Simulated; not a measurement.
# CuI2, PBE: a self-consistent calculation at fixed positions

Program: an electronic-structure code (development build), plane waves with its own PAW datasets. The cell is a known structure type with other elements put in, at an estimated volume. It was generated, and needn't be a real material.

## Input

Lengths are in Å, energies in eV and positions fractional. Keys for the starting density, mixing and convergence are left out.

```yaml
crystal:
  lattice:
    - [4.087019, 0.0, 0.0]
    - [-2.04351, 3.539463, 0.0]
    - [0.0, 0.0, 6.751842]
  atoms:
    - { symbol: Cu, position: [0.0, 0.0, 0.0] }
    - { symbol: I, position: [0.3333, 0.6667, 0.75763] }
    - { symbol: I, position: [0.6667, 0.3333, 0.24237] }
kpoints:
  mp_grid: { grid: [5, 5, 3], shift: [0.0, 0.0, 0.5] }
magnetization:
  spin_polarized: false
scf:
  occupations: { method: fermi_dirac, width: 0.0284 }
  lower_state_search: "off"
hamiltonian:
  pseudopotentials: { kind: paw }
  xc: pbe
basis:
  ecutwfc: 420
```

## Result

- Free energy: -21651.0276 eV per cell, -7217.0092 eV per atom (its zero depends on the PAW datasets)
- Energy extrapolated to zero smearing: -21651.0175 eV per cell
- Valence electrons: 53
- k-points at the start of the run: 24
- Spin: not polarised

Electrons near each atom are the smooth valence density's integral over a sphere (radii in Å: Cu 1.40, I 1.40). The spheres may overlap, only waves up to 11 Å⁻¹ are summed, and the values aren't ionic charges.

| Atom | Electrons |
|---|---|
| Cu 1 | 18.13 |
| I 2 | 14.98 |
| I 3 | 14.98 |

Long-wave Fourier components of the smooth valence density, as its integral over the cell times exp(-iG·r), in electrons:

| h k l | d, Å | Re | Im |
|---|---|---|---|
| 0 0 1 | 6.752 | 19.3 | 0.00 |
| 1 -1 0 | 3.539 | 4.01 | 0.00 |
| 1 0 0 | 3.539 | 4.02 | 0.00 |
| 0 1 0 | 3.539 | 4.02 | 0.00 |
| 0 0 2 | 3.376 | -6.75 | 0.00 |
| 1 -1 1 | 3.135 | -3.84 | 0.00 |
| 1 -1 -1 | 3.135 | 32.4 | 0.00 |
| 0 1 1 | 3.135 | -3.85 | 0.00 |
| 0 1 -1 | 3.135 | 32.4 | 0.00 |
| 1 0 1 | 3.135 | 32.4 | 0.00 |
| 1 0 -1 | 3.135 | -3.85 | 0.00 |
| 1 -1 2 | 2.443 | 19.9 | 0.00 |
| 1 -1 -2 | 2.443 | 22.6 | 0.00 |
| 1 0 2 | 2.443 | 22.6 | 0.00 |

This state isn't known to be the ground state.
